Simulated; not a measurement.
# Cs2PdCl6, r2SCAN: a self-consistent calculation at fixed positions

Program: an electronic-structure code (development build), plane waves with its own PAW datasets. The cell is a known structure type with other elements put in, at an estimated volume. It was generated, and needn't be a real material.

## Input

Lengths are in Å, energies in eV and positions fractional. Keys for the starting density, mixing and convergence are left out.

```yaml
crystal:
  lattice:
    - [0.0, 5.08339039, 5.08339039]
    - [5.08339039, 0.0, 5.08339039]
    - [5.08339039, 5.08339039, 0.0]
  atoms:
    - { symbol: Cs, position: [0.25, 0.25, 0.25] }
    - { symbol: Cs, position: [0.75, 0.75, 0.75] }
    - { symbol: Pd, position: [0.0, 0.0, 0.0] }
    - { symbol: Cl, position: [0.76, 0.24, 0.24] }
    - { symbol: Cl, position: [0.24, 0.76, 0.24] }
    - { symbol: Cl, position: [0.24, 0.76, 0.76] }
    - { symbol: Cl, position: [0.76, 0.24, 0.76] }
    - { symbol: Cl, position: [0.24, 0.24, 0.76] }
    - { symbol: Cl, position: [0.76, 0.76, 0.24] }
kpoints:
  mp_grid: { grid: [3, 3, 3], shift: [0.0, 0.0, 0.0] }
magnetization:
  spin_polarized: false
scf:
  occupations: { method: fermi_dirac }
  lower_state_search: "off"
hamiltonian:
  pseudopotentials: { kind: paw }
  xc: r2scan
basis:
  ecutwfc: 500
```

## Result

- Free energy: -24871.4693 eV per cell, -2763.4966 eV per atom (its zero depends on the PAW datasets)
- Energy extrapolated to zero smearing: -24871.4676 eV per cell
- Valence electrons: 78
- k-points at the start of the run: 4
- Spin: not polarised

Electrons near each atom are the smooth valence density's integral over a sphere (radii in Å: Cs 1.40, Pd 1.40, Cl 1.28). The spheres may overlap, only waves up to 11 Å⁻¹ are summed, and the values aren't ionic charges.

| Atom | Electrons |
|---|---|
| Cs 1 | 6.69 |
| Cs 2 | 6.69 |
| Pd 3 | 17.09 |
| Cl 4 | 6.15 |
| Cl 5 | 6.15 |
| Cl 6 | 6.15 |
| Cl 7 | 6.15 |
| Cl 8 | 6.15 |
| Cl 9 | 6.15 |

Long-wave Fourier components of the smooth valence density, as its integral over the cell times exp(-iG·r), in electrons:

| h k l | d, Å | Re | Im |
|---|---|---|---|
| 0 0 1 | 5.870 | 17.9 | 0.00 |
| 0 1 0 | 5.870 | 17.9 | 0.00 |
| 1 0 0 | 5.870 | 17.9 | 0.00 |
| 1 1 1 | 5.870 | 17.9 | 0.00 |
| 0 1 1 | 5.083 | 14.3 | 0.00 |
| 1 0 1 | 5.083 | 14.3 | 0.00 |
| 1 1 0 | 5.083 | 14.3 | 0.00 |
| 0 1 -1 | 3.595 | 12.4 | 0.00 |
| 1 0 -1 | 3.595 | 12.4 | 0.00 |
| 1 1 2 | 3.595 | 12.4 | 0.00 |
| 1 2 1 | 3.595 | 12.4 | 0.00 |
| 1 -1 0 | 3.595 | 12.4 | 0.00 |
| 2 1 1 | 3.595 | 12.4 | 0.00 |
| 0 1 2 | 3.065 | 11.2 | 0.00 |

This state isn't known to be the ground state.
